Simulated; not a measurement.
# CeB6, PBE: a self-consistent calculation at fixed positions

Program: an electronic-structure code (development build), plane waves with its own PAW datasets. The cell is strained, with displaced atoms. It was generated, and needn't be a real material.

## Input

Lengths are in Å, energies in eV and positions fractional. Keys for the starting density, mixing and convergence are left out.

```yaml
crystal:
  lattice:
    - [4.103446, 0.005271, -0.004284]
    - [0.005271, 4.088433, 0.005893]
    - [-0.004284, 0.005893, 4.108049]
  atoms:
    - { symbol: Ce, position: [0.564763, 0.524555, 0.50242], spin: 1, spin_axis: [-0.94756, -0.27247, -0.16703] }
    - { symbol: B, position: [0.007385, 0.977172, 0.25869] }
    - { symbol: B, position: [0.047577, 0.984016, 0.655789] }
    - { symbol: B, position: [0.326939, 0.98843, 0.007712] }
    - { symbol: B, position: [0.690793, 0.025927, 0.031782] }
    - { symbol: B, position: [0.017559, 0.317349, 0.997338] }
    - { symbol: B, position: [0.972838, 0.742368, 0.021739] }
kpoints:
  mp_grid: { grid: [5, 5, 5], shift: [0.0, 0.0, 0.5] }
magnetization:
  noncollinear: true
  spin_orbit: false
scf:
  occupations: { method: gaussian, width: 0.0626 }
hamiltonian:
  pseudopotentials: { kind: paw }
  xc: pbe
basis:
  ecutwfc: 420
```

## Result

- Free energy: -7511.7742 eV per cell, -1073.1106 eV per atom (its zero depends on the PAW datasets)
- Energy extrapolated to zero smearing: -7511.7693 eV per cell
- Valence electrons: 30
- k-points at the start of the run: 63
- Spin: spinor wavefunctions
- Total spin moment of the cell: about (-0.7, -0.2, -0.1) μB

Electrons near each atom are the smooth valence density's integral over a sphere (radii in Å: Ce 1.40, B 1.15). The spheres may overlap, only waves up to 11 Å⁻¹ are summed, and the values aren't ionic charges. The spin moments are the program's own, under a smooth weight round each atom that overlaps its neighbours', so an atom can show some of a neighbour's spin and they needn't add up to the total.

| Atom | Electrons | Spin moment (x, y, z), μB |
|---|---|---|
| Ce 1 | 9.34 | -0.51, -0.15, -0.09 |
| B 2 | 4.29 | -0.01, 0.00, 0.00 |
| B 3 | 3.21 | -0.01, 0.00, 0.00 |
| B 4 | 3.69 | -0.01, 0.00, 0.00 |
| B 5 | 3.81 | -0.01, 0.00, 0.00 |
| B 6 | 3.29 | -0.01, 0.00, 0.00 |
| B 7 | 4.04 | -0.01, 0.00, 0.00 |

Long-wave Fourier components of the smooth valence density, as the integral over the cell of the density times exp(-iG·r), in electrons:

| h k l | d, Å | Re | Im |
|---|---|---|---|
| 0 0 1 | 4.108 | -0.12 | -1.04 |
| 1 0 0 | 4.103 | -0.05 | 2.33 |
| 0 1 0 | 4.088 | 0.28 | 1.60 |
| 1 0 -1 | 2.906 | 4.22 | -0.87 |
| 0 1 1 | 2.902 | 5.75 | -1.46 |
| 1 0 1 | 2.900 | 5.14 | -1.82 |
| 1 1 0 | 2.900 | 4.46 | -2.12 |
| 0 1 -1 | 2.894 | 5.19 | 0.01 |
| 1 -1 0 | 2.893 | 5.03 | -2.00 |
| 1 1 1 | 2.370 | -3.56 | 1.62 |
| 1 -1 -1 | 2.369 | -4.40 | 0.96 |
| 1 1 -1 | 2.369 | -4.74 | 1.95 |
| 1 -1 1 | 2.361 | -4.23 | 0.60 |
| 0 0 2 | 2.054 | 3.21 | -1.09 |

This state isn't known to be the ground state. An open f shell has many self-consistent states, and a run often ends in a higher one.
